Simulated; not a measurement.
# Pd4Sr2, a composed functional: a self-consistent calculation at fixed positions

Program: an electronic-structure code (development build), plane waves with its own PAW datasets. The cell is a known structure type with other elements put in, at an estimated volume. It was generated, and needn't be a real material.

## Input

Lengths are in Å, energies in eV and positions fractional. Keys for the starting density, mixing and convergence are left out.

```yaml
crystal:
  lattice:
    - [0.0, 3.93888669, 3.93888669]
    - [3.93888669, 0.0, 3.93888669]
    - [3.93888669, 3.93888669, 0.0]
  atoms:
    - { symbol: Pd, position: [0.625, 0.625, 0.625] }
    - { symbol: Pd, position: [0.125, 0.625, 0.625] }
    - { symbol: Pd, position: [0.625, 0.625, 0.125] }
    - { symbol: Pd, position: [0.625, 0.125, 0.625] }
    - { symbol: Sr, position: [0.0, 0.0, 0.0] }
    - { symbol: Sr, position: [0.25, 0.25, 0.25] }
kpoints:
  mp_grid: { grid: [4, 4, 4], shift: [0.0, 0.0, 0.0] }
magnetization:
  spin_polarized: false
scf:
  occupations: { method: fermi_dirac }
  lower_state_search: "off"
hamiltonian:
  pseudopotentials: { kind: paw }
  xc: { exchange: { pbe: 0.31, b88: 0.69 }, correlation: pbesol }
basis:
  ecutwfc: 420
```

## Result

- Free energy: -35100.1095 eV per cell, -5850.0182 eV per atom (its zero depends on the PAW datasets)
- Energy extrapolated to zero smearing: -35100.0636 eV per cell
- Valence electrons: 92
- k-points at the start of the run: 8
- Spin: not polarised

Electrons near each atom are the smooth valence density's integral over a sphere (radii in Å: Pd 1.40, Sr 1.40). The spheres may overlap, only waves up to 11 Å⁻¹ are summed, and the values aren't ionic charges.

| Atom | Electrons |
|---|---|
| Pd 1 | 17.31 |
| Pd 2 | 17.31 |
| Pd 3 | 17.31 |
| Pd 4 | 17.31 |
| Sr 5 | 8.12 |
| Sr 6 | 8.12 |

Long-wave Fourier components of the smooth valence density, as its integral over the cell times exp(-iG·r), in electrons:

| h k l | d, Å | Re | Im |
|---|---|---|---|
| 0 1 0 | 4.548 | -14.2 | 14.2 |
| 1 0 0 | 4.548 | -14.2 | 14.2 |
| 0 0 1 | 4.548 | -14.2 | 14.2 |
| 1 1 1 | 4.548 | -14.2 | -14.2 |
| 1 -1 0 | 2.785 | 8.33 | 0.00 |
| 1 2 1 | 2.785 | 8.33 | 0.00 |
| 2 1 1 | 2.785 | 8.33 | 0.00 |
| 0 1 -1 | 2.785 | 8.33 | 0.00 |
| 1 0 -1 | 2.785 | 8.33 | 0.00 |
| 1 1 2 | 2.785 | 8.33 | 0.00 |
| 0 2 1 | 2.375 | 16.5 | 16.5 |
| 1 2 0 | 2.375 | 16.5 | 16.5 |
| 1 -1 1 | 2.375 | 16.5 | -16.5 |
| 1 -1 -1 | 2.375 | 16.5 | 16.5 |

This state isn't known to be the ground state.
